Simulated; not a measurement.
# Bi7AsK8S16, r2SCAN: a self-consistent calculation at fixed positions

Program: an electronic-structure code (development build), plane waves with its own PAW datasets. The cell is a crystal's, with a point defect. It was generated, and needn't be a real material.

## Input

Lengths are in Å, energies in eV and positions fractional. Keys for the starting density, mixing and convergence are left out.

```yaml
crystal:
  lattice:
    - [4.137743, 7.119562, -0.066457]
    - [-6.277562, 1.159127, 7.462443]
    - [6.128677, -5.9564, 7.363242]
  atoms:
    - { symbol: Bi, position: [0.012448, 0.003099, 0.991828] }
    - { symbol: Bi, position: [0.496551, 0.002836, 0.977065] }
    - { symbol: Bi, position: [0.488269, 0.509896, 0.495968] }
    - { symbol: Bi, position: [0.766637, 0.728139, 0.250751] }
    - { symbol: Bi, position: [0.019921, 0.51077, 0.501491] }
    - { symbol: As, position: [0.283261, 0.768071, 0.235669] }
    - { symbol: Bi, position: [0.26292, 0.255688, 0.758698] }
    - { symbol: Bi, position: [0.759789, 0.253775, 0.753052] }
    - { symbol: K, position: [0.357161, 0.353339, 0.109227] }
    - { symbol: K, position: [0.876541, 0.395774, 0.114989] }
    - { symbol: K, position: [0.830952, 0.879681, 0.622855] }
    - { symbol: K, position: [0.125791, 0.112432, 0.363933] }
    - { symbol: K, position: [0.369185, 0.898174, 0.615015] }
    - { symbol: K, position: [0.621581, 0.117231, 0.366544] }
    - { symbol: K, position: [0.624757, 0.635014, 0.881987] }
    - { symbol: K, position: [0.119046, 0.625361, 0.862902] }
    - { symbol: S, position: [0.064841, 0.79172, 0.437911] }
    - { symbol: S, position: [0.311153, 0.066454, 0.175823] }
    - { symbol: S, position: [0.539336, 0.800782, 0.42787] }
    - { symbol: S, position: [0.574201, 0.291577, 0.898483] }
    - { symbol: S, position: [0.831549, 0.065137, 0.17927] }
    - { symbol: S, position: [0.819746, 0.566145, 0.681042] }
    - { symbol: S, position: [0.07262, 0.299378, 0.913273] }
    - { symbol: S, position: [0.349506, 0.540717, 0.685513] }
    - { symbol: S, position: [0.693338, 0.442841, 0.313056] }
    - { symbol: S, position: [0.941485, 0.723728, 0.078931] }
    - { symbol: S, position: [0.206382, 0.455464, 0.337433] }
    - { symbol: S, position: [0.196188, 0.963141, 0.836678] }
    - { symbol: S, position: [0.441785, 0.679542, 0.089866] }
    - { symbol: S, position: [0.469267, 0.206809, 0.591007] }
    - { symbol: S, position: [0.671679, 0.928198, 0.831509] }
    - { symbol: S, position: [0.957138, 0.21647, 0.577664] }
kpoints:
  mp_grid: { grid: [3, 2, 2], shift: [0.5, 0.0, 0.5] }
magnetization:
  spin_polarized: false
scf:
  occupations: { method: fermi_dirac }
  lower_state_search: "off"
hamiltonian:
  pseudopotentials: { kind: paw }
  xc: r2scan
basis:
  ecutwfc: 500
```

## Result

- Free energy: -118599.5319 eV per cell, -3706.2354 eV per atom (its zero depends on the PAW datasets)
- Energy extrapolated to zero smearing: -118599.5309 eV per cell
- Valence electrons: 288
- k-points at the start of the run: 6
- Spin: not polarised

Electrons near each atom are the smooth valence density's integral over a sphere (radii in Å: Bi 1.40, As 1.40, K 1.40, S 1.32). The spheres may overlap, only waves up to 11 Å⁻¹ are summed, and the values aren't ionic charges.

| Atom | Electrons |
|---|---|
| Bi 1 | 12.58 |
| Bi 2 | 12.59 |
| Bi 3 | 12.59 |
| Bi 4 | 12.57 |
| Bi 5 | 12.54 |
| As 6 | 13.38 |
| Bi 7 | 12.63 |
| Bi 8 | 12.64 |
| K 9 | 7.89 |
| K 10 | 7.85 |
| K 11 | 7.86 |
| K 12 | 7.88 |
| K 13 | 7.88 |
| K 14 | 7.86 |
| K 15 | 7.90 |
| K 16 | 7.86 |
| S 17 | 5.24 |
| S 18 | 5.22 |
| S 19 | 5.22 |
| S 20 | 5.38 |
| S 21 | 5.21 |
| S 22 | 5.23 |
| S 23 | 5.35 |
| S 24 | 5.29 |
| S 25 | 5.22 |
| S 26 | 5.28 |
| S 27 | 5.26 |
| S 28 | 5.37 |
| S 29 | 5.20 |
| S 30 | 5.29 |
| S 31 | 5.31 |
| S 32 | 5.25 |

Long-wave Fourier components of the smooth valence density, as its integral over the cell times exp(-iG·r), in electrons:

| h k l | d, Å | Re | Im |
|---|---|---|---|
| 0 0 1 | 11.066 | 2.99 | 3.74 |
| 0 1 0 | 9.558 | 0.21 | 0.58 |
| 1 0 0 | 7.900 | -4.29 | -4.19 |
| 0 1 1 | 7.403 | 57.3 | -2.71 |
| 0 1 -1 | 7.075 | -2.12 | -3.55 |
| 1 0 -1 | 7.036 | 4.14 | 1.33 |
| 1 -1 0 | 6.850 | 0.79 | -1.19 |
| 1 -1 -1 | 6.373 | 5.32 | -4.34 |
| 1 0 1 | 5.957 | -0.60 | -2.57 |
| 1 1 0 | 5.536 | -4.32 | -3.82 |
| 0 0 2 | 5.533 | -3.45 | 5.02 |
| 1 -1 1 | 5.397 | 1.11 | -4.91 |
| 1 1 -1 | 5.152 | 4.97 | 0.75 |
| 1 0 -2 | 4.957 | 2.20 | -1.72 |

This state isn't known to be the ground state.
